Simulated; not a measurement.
# S4Lu2Pd3, PBE0: a self-consistent calculation at fixed positions

Program: an electronic-structure code (development build), plane waves with its own PAW datasets. The cell is a known structure type with other elements put in, at an estimated volume. It was generated, and needn't be a real material.

## Input

Lengths are in Å, energies in eV and positions fractional. Keys for the starting density, mixing and convergence are left out.

```yaml
crystal:
  lattice:
    - [2.933226, 0.0, 4.963772]
    - [2.934395, -6.556211, 0.0]
    - [2.935565, 0.0, -4.963772]
  atoms:
    - { symbol: S, position: [0.557, 0.214, 0.22] }
    - { symbol: S, position: [0.229, 0.214, 0.566] }
    - { symbol: S, position: [0.443, 0.786, 0.78] }
    - { symbol: S, position: [0.771, 0.786, 0.434] }
    - { symbol: Lu, position: [0.163, 0.674, 0.163] }
    - { symbol: Lu, position: [0.837, 0.326, 0.837] }
    - { symbol: Pd, position: [0.5, 0.0, 0.5] }
    - { symbol: Pd, position: [0.0, 0.0, 0.5] }
    - { symbol: Pd, position: [0.5, 0.0, 0.0] }
kpoints:
  mp_grid: { grid: [2, 2, 2], shift: [0, 0, 0] }
magnetization:
  spin_polarized: false
scf:
  occupations: { method: gaussian, width: 0.0241 }
hamiltonian:
  pseudopotentials: { kind: paw }
  xc: pbe0
basis:
  ecutwfc: 420
```

## Result

The hybrid ran on the mesh above. Its free energy and density were then corrected to a 4×3×4 mesh, by adding the change that a PBE run showed between the two meshes.

- Free energy: -53995.6453 eV per cell, -5999.5161 eV per atom (its zero depends on the PAW datasets)
- Valence electrons: 128
- k-points at the start of the run: 6
- Spin: not polarised

Electrons near each atom are the smooth valence density's integral over a sphere (radii in Å: S 1.32, Lu 1.40, Pd 1.40). The spheres may overlap, only waves up to 11 Å⁻¹ are summed, and the values aren't ionic charges.

| Atom | Electrons |
|---|---|
| S 1 | 5.86 |
| S 2 | 5.86 |
| S 3 | 5.86 |
| S 4 | 5.86 |
| Lu 5 | 22.51 |
| Lu 6 | 22.51 |
| Pd 7 | 18.17 |
| Pd 8 | 18.10 |
| Pd 9 | 18.25 |

Long-wave Fourier components of the smooth valence density, as its integral over the cell times exp(-iG·r), in electrons:

| h k l | d, Å | Re | Im |
|---|---|---|---|
| 0 1 0 | 6.556 | 32.5 | 0.00 |
| 1 0 -1 | 4.964 | 17.8 | 0.00 |
| 0 0 1 | 4.715 | 0.35 | 0.00 |
| 0 1 1 | 4.715 | 0.34 | 0.00 |
| 1 0 0 | 4.714 | -0.29 | 0.00 |
| 1 1 0 | 4.714 | -0.30 | 0.00 |
| 1 1 -1 | 3.958 | -33.6 | 0.00 |
| 1 -1 -1 | 3.958 | -33.6 | 0.00 |
| 0 2 1 | 3.306 | -45.6 | 0.00 |
| 0 1 -1 | 3.306 | -45.7 | 0.00 |
| 1 2 0 | 3.305 | -45.4 | 0.00 |
| 1 -1 0 | 3.305 | -45.4 | 0.00 |
| 0 2 0 | 3.278 | 6.14 | 0.00 |
| 1 1 1 | 2.934 | 31.9 | 0.00 |

This state isn't known to be the ground state.
